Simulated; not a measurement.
# MgS2, HSE06: a self-consistent calculation at fixed positions

Program: an electronic-structure code (development build), plane waves with its own PAW datasets. The cell is a known structure type with other elements put in, at an estimated volume. It was generated, and needn't be a real material.

## Input

Lengths are in Å, energies in eV and positions fractional. Keys for the starting density, mixing and convergence are left out.

```yaml
crystal:
  lattice:
    - [3.453527, 0.0, 0.0]
    - [-1.726764, 2.990845, 0.0]
    - [0.0, -1.993893, 5.630709]
  atoms:
    - { symbol: Mg, position: [0.0, 0.0, 0.0] }
    - { symbol: S, position: [0.25, 0.5, 0.75] }
    - { symbol: S, position: [0.75, 0.5, 0.25] }
kpoints:
  mp_grid: { grid: [4, 4, 2], shift: [0, 0, 0] }
magnetization:
  spin_polarized: false
scf:
  occupations: { method: fermi_dirac }
hamiltonian:
  pseudopotentials: { kind: paw }
  xc: hse06
basis:
  ecutwfc: 420
```

## Result

The hybrid ran on the mesh above. Its free energy and density were then corrected to a 6×6×3 mesh, by adding the change that a PBE run showed between the two meshes.

- Free energy: -3728.9832 eV per cell, -1242.9944 eV per atom (its zero depends on the PAW datasets)
- Valence electrons: 22
- k-points at the start of the run: 14
- Spin: not polarised

Electrons near each atom are the smooth valence density's integral over a sphere (radii in Å: Mg 1.40, S 1.32). The spheres may overlap, only waves up to 11 Å⁻¹ are summed, and the values aren't ionic charges.

| Atom | Electrons |
|---|---|
| Mg 1 | 9.43 |
| S 2 | 5.14 |
| S 3 | 5.14 |

Long-wave Fourier components of the smooth valence density, as its integral over the cell times exp(-iG·r), in electrons:

| h k l | d, Å | Re | Im |
|---|---|---|---|
| 0 0 1 | 5.631 | 8.75 | 0.00 |
| 1 0 0 | 2.945 | 7.00 | 0.00 |
| 1 -1 0 | 2.945 | 7.00 | 0.00 |
| 0 1 -1 | 2.945 | 7.00 | 0.00 |
| 1 0 -1 | 2.819 | 2.34 | 0.00 |
| 1 -1 1 | 2.819 | 2.34 | 0.00 |
| 0 1 0 | 2.819 | 2.33 | 0.00 |
| 0 0 2 | 2.815 | 2.34 | 0.00 |
| 1 0 1 | 2.441 | 9.67 | 0.00 |
| 1 -1 -1 | 2.441 | 9.67 | 0.00 |
| 0 1 -2 | 2.441 | 9.66 | 0.00 |
| 1 0 -2 | 2.239 | 6.02 | 0.00 |
| 1 -1 2 | 2.239 | 6.02 | 0.00 |
| 0 1 1 | 2.239 | 6.02 | 0.00 |

This state isn't known to be the ground state.
